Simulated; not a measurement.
# Ga2Se3, HSE06 with spin-orbit coupling: a self-consistent calculation at fixed positions

Program: an electronic-structure code (development build), plane waves with its own PAW datasets. The cell is a known structure type with other elements put in, at an estimated volume. It was generated, and needn't be a real material.

## Input

Lengths are in Å, energies in eV and positions fractional. Keys for the starting density, mixing and convergence are left out.

```yaml
crystal:
  lattice:
    - [3.761615, 0.0, 0.0]
    - [-1.880807, 3.257656, 0.0]
    - [-1.880807, 1.085885, 8.83906]
  atoms:
    - { symbol: Ga, position: [0.6, 0.4, 0.8] }
    - { symbol: Ga, position: [0.4, 0.6, 0.2] }
    - { symbol: Se, position: [0.789, 0.211, 0.367] }
    - { symbol: Se, position: [0.211, 0.789, 0.633] }
    - { symbol: Se, position: [0.0, 0.0, 0.0] }
kpoints:
  mp_grid: { grid: [3, 3, 1], shift: [0, 0, 0] }
magnetization:
  noncollinear: true
  spin_orbit: true
scf:
  occupations: { method: fermi_dirac }
hamiltonian:
  pseudopotentials: { kind: paw_fr }
  xc: hse06
basis:
  ecutwfc: 420
```

## Result

The hybrid ran on the mesh above. Its free energy and density were then corrected to a 6×6×2 mesh, by adding the change that a PBE run showed between the two meshes.

- Free energy: -23976.6648 eV per cell, -4795.3330 eV per atom (its zero depends on the PAW datasets)
- Valence electrons: 74
- k-points at the start of the run: 4
- Spin: spinor wavefunctions, with every site's spin moment under 0.01 μB

Electrons near each atom are the smooth valence density's integral over a sphere (radii in Å: Ga 1.40, Se 1.40). The spheres may overlap, only waves up to 11 Å⁻¹ are summed, and the values aren't ionic charges.

| Atom | Electrons |
|---|---|
| Ga 1 | 11.78 |
| Ga 2 | 11.78 |
| Se 3 | 14.99 |
| Se 4 | 14.99 |
| Se 5 | 15.02 |

Long-wave Fourier components of the smooth valence density, as the integral over the cell of the density times exp(-iG·r), in electrons:

| h k l | d, Å | Re | Im |
|---|---|---|---|
| 0 0 1 | 8.839 | 2.35 | 0.00 |
| 0 0 2 | 4.420 | -6.79 | 0.00 |
| 0 1 0 | 3.233 | 1.78 | 0.00 |
| 1 0 0 | 3.233 | 1.78 | 0.00 |
| 1 -1 -1 | 3.233 | 1.77 | 0.00 |
| 0 1 1 | 3.164 | -2.89 | 0.00 |
| 1 -1 0 | 3.164 | -2.88 | 0.00 |
| 1 0 -1 | 3.164 | -2.89 | 0.00 |
| 0 0 3 | 2.946 | 13.8 | 0.00 |
| 0 1 -1 | 2.924 | 8.35 | 0.00 |
| 1 0 1 | 2.924 | 8.35 | 0.00 |
| 1 -1 -2 | 2.924 | 8.36 | 0.00 |
| 0 1 2 | 2.776 | 46.9 | 0.00 |
| 1 0 -2 | 2.776 | 46.9 | 0.00 |

This state isn't known to be the ground state.
